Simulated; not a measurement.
# Mg2Tl4Tb4, PBE: a self-consistent calculation at fixed positions

Program: an electronic-structure code (development build), plane waves with its own PAW datasets. The cell is a known structure type with other elements put in, then strained and with its atoms displaced. It was generated, and needn't be a real material.

## Input

Lengths are in Å, energies in eV and positions fractional. Keys for the starting density, mixing and convergence are left out.

```yaml
crystal:
  lattice:
    - [8.533589, 0.057823, -0.034781]
    - [0.057823, 8.580194, -0.014089]
    - [-0.017357, -0.007031, 4.270461]
  atoms:
    - { symbol: Mg, position: [0.007717, 0.992411, 0.985331] }
    - { symbol: Mg, position: [0.494728, 0.501119, 0.967535] }
    - { symbol: Tl, position: [0.369008, 0.86451, 0.001274] }
    - { symbol: Tl, position: [0.136415, 0.373426, 0.976287] }
    - { symbol: Tl, position: [0.631563, 0.135197, 0.005817] }
    - { symbol: Tl, position: [0.868782, 0.637184, 0.979437] }
    - { symbol: Tb, position: [0.16182, 0.661737, 0.48338] }
    - { symbol: Tb, position: [0.306746, 0.181193, 0.491264] }
    - { symbol: Tb, position: [0.837939, 0.350946, 0.486152] }
    - { symbol: Tb, position: [0.672841, 0.838709, 0.491408] }
kpoints:
  mp_grid: { grid: [2, 2, 4], shift: [0.5, 0.0, 0.0] }
magnetization:
  spin_polarized: false
scf:
  occupations: { method: fermi_dirac }
  lower_state_search: "off"
hamiltonian:
  pseudopotentials: { kind: paw }
  xc: pbe
basis:
  ecutwfc: 420
```

## Result

- Free energy: -89382.0049 eV per cell, -8938.2005 eV per atom (its zero depends on the PAW datasets)
- Energy extrapolated to zero smearing: -89380.2227 eV per cell
- Valence electrons: 148
- k-points at the start of the run: 8
- Spin: not polarised

Electrons near each atom are the smooth valence density's integral over a sphere (radii in Å: Mg 1.40, Tl 1.40, Tb 1.40). The spheres may overlap, only waves up to 11 Å⁻¹ are summed, and the values aren't ionic charges.

| Atom | Electrons |
|---|---|
| Mg 1 | 8.72 |
| Mg 2 | 8.71 |
| Tl 3 | 11.35 |
| Tl 4 | 11.44 |
| Tl 5 | 11.34 |
| Tl 6 | 11.41 |
| Tb 7 | 16.80 |
| Tb 8 | 16.80 |
| Tb 9 | 16.78 |
| Tb 10 | 16.78 |

Long-wave Fourier components of the smooth valence density, as its integral over the cell times exp(-iG·r), in electrons:

| h k l | d, Å | Re | Im |
|---|---|---|---|
| 0 1 0 | 8.580 | -3.41 | 0.81 |
| 1 0 0 | 8.533 | 3.87 | -1.91 |
| 1 1 0 | 6.091 | -21.1 | 0.74 |
| 1 -1 0 | 6.010 | -14.8 | 0.79 |
| 0 2 0 | 4.290 | -14.3 | 3.62 |
| 0 0 1 | 4.270 | -4.34 | 0.24 |
| 2 0 0 | 4.266 | -19.3 | -2.67 |
| 1 2 0 | 3.854 | -15.3 | 2.25 |
| 2 1 0 | 3.841 | 10.9 | -0.48 |
| 1 0 -1 | 3.831 | -3.56 | -0.33 |
| 0 1 -1 | 3.828 | 2.23 | 3.06 |
| 0 1 1 | 3.818 | 2.31 | -0.94 |
| 1 -2 0 | 3.812 | 17.4 | 4.23 |
| 1 0 1 | 3.807 | -3.20 | 0.13 |

This state isn't known to be the ground state.
